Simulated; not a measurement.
# PdBi2, a composed functional: a self-consistent calculation at fixed positions

Program: an electronic-structure code (development build), plane waves with its own PAW datasets. The cell is strained, with displaced atoms. It was generated, and needn't be a real material.

## Input

Lengths are in Å, energies in eV and positions fractional. Keys for the starting density, mixing and convergence are left out.

```yaml
crystal:
  lattice:
    - [-0.045265, 3.361598, -0.028236]
    - [3.370671, -0.045265, -0.090392]
    - [1.837237, 1.712685, -6.457083]
  atoms:
    - { symbol: Pd, position: [0.929935, 0.005429, 0.074108] }
    - { symbol: Bi, position: [0.41663, 0.318264, 0.249971] }
    - { symbol: Bi, position: [0.586034, 0.620561, 0.723788] }
kpoints:
  mp_grid: { grid: [4, 4, 2], shift: [0, 0, 0] }
magnetization:
  spin_polarized: false
scf:
  occupations: { method: gaussian, width: 0.0119 }
hamiltonian:
  pseudopotentials: { kind: paw }
  xc:
    exchange: pbe
    correlation: pbe
    exx: { coeff: 0.208, omega: 0.159 }
basis:
  ecutwfc: 420
```

## Result

The hybrid ran on the mesh above. Its free energy and density were then corrected to a 6×6×3 mesh, by adding the change that a PBE run showed between the two meshes.

- Free energy: -31773.5829 eV per cell, -10591.1943 eV per atom (its zero depends on the PAW datasets)
- Valence electrons: 48
- k-points at the start of the run: 20
- Spin: not polarised

Electrons near each atom are the smooth valence density's integral over a sphere (radii in Å: Pd 1.40, Bi 1.40). The spheres may overlap, only waves up to 11 Å⁻¹ are summed, and the values aren't ionic charges.

| Atom | Electrons |
|---|---|
| Pd 1 | 17.69 |
| Bi 2 | 13.14 |
| Bi 3 | 12.73 |

Long-wave Fourier components of the smooth valence density, as its integral over the cell times exp(-iG·r), in electrons:

| h k l | d, Å | Re | Im |
|---|---|---|---|
| 0 0 1 | 6.390 | 12.4 | -7.47 |
| 0 1 1 | 3.300 | -1.72 | -9.60 |
| 1 0 1 | 3.264 | 5.00 | -0.80 |
| 1 0 0 | 3.236 | -3.41 | 5.40 |
| 0 1 0 | 3.212 | 2.67 | -2.36 |
| 0 0 2 | 3.195 | -9.11 | -12.6 |
| 0 1 2 | 2.714 | 15.3 | -5.45 |
| 1 0 2 | 2.662 | 21.9 | -3.00 |
| 1 0 -1 | 2.615 | 14.0 | 7.54 |
| 0 1 -1 | 2.574 | 20.4 | 5.51 |
| 1 -1 0 | 2.412 | 19.1 | 2.24 |
| 1 1 1 | 2.346 | 20.1 | 2.42 |
| 1 -1 -1 | 2.276 | 8.55 | 6.22 |
| 1 1 2 | 2.239 | 4.94 | -5.32 |

This state isn't known to be the ground state.
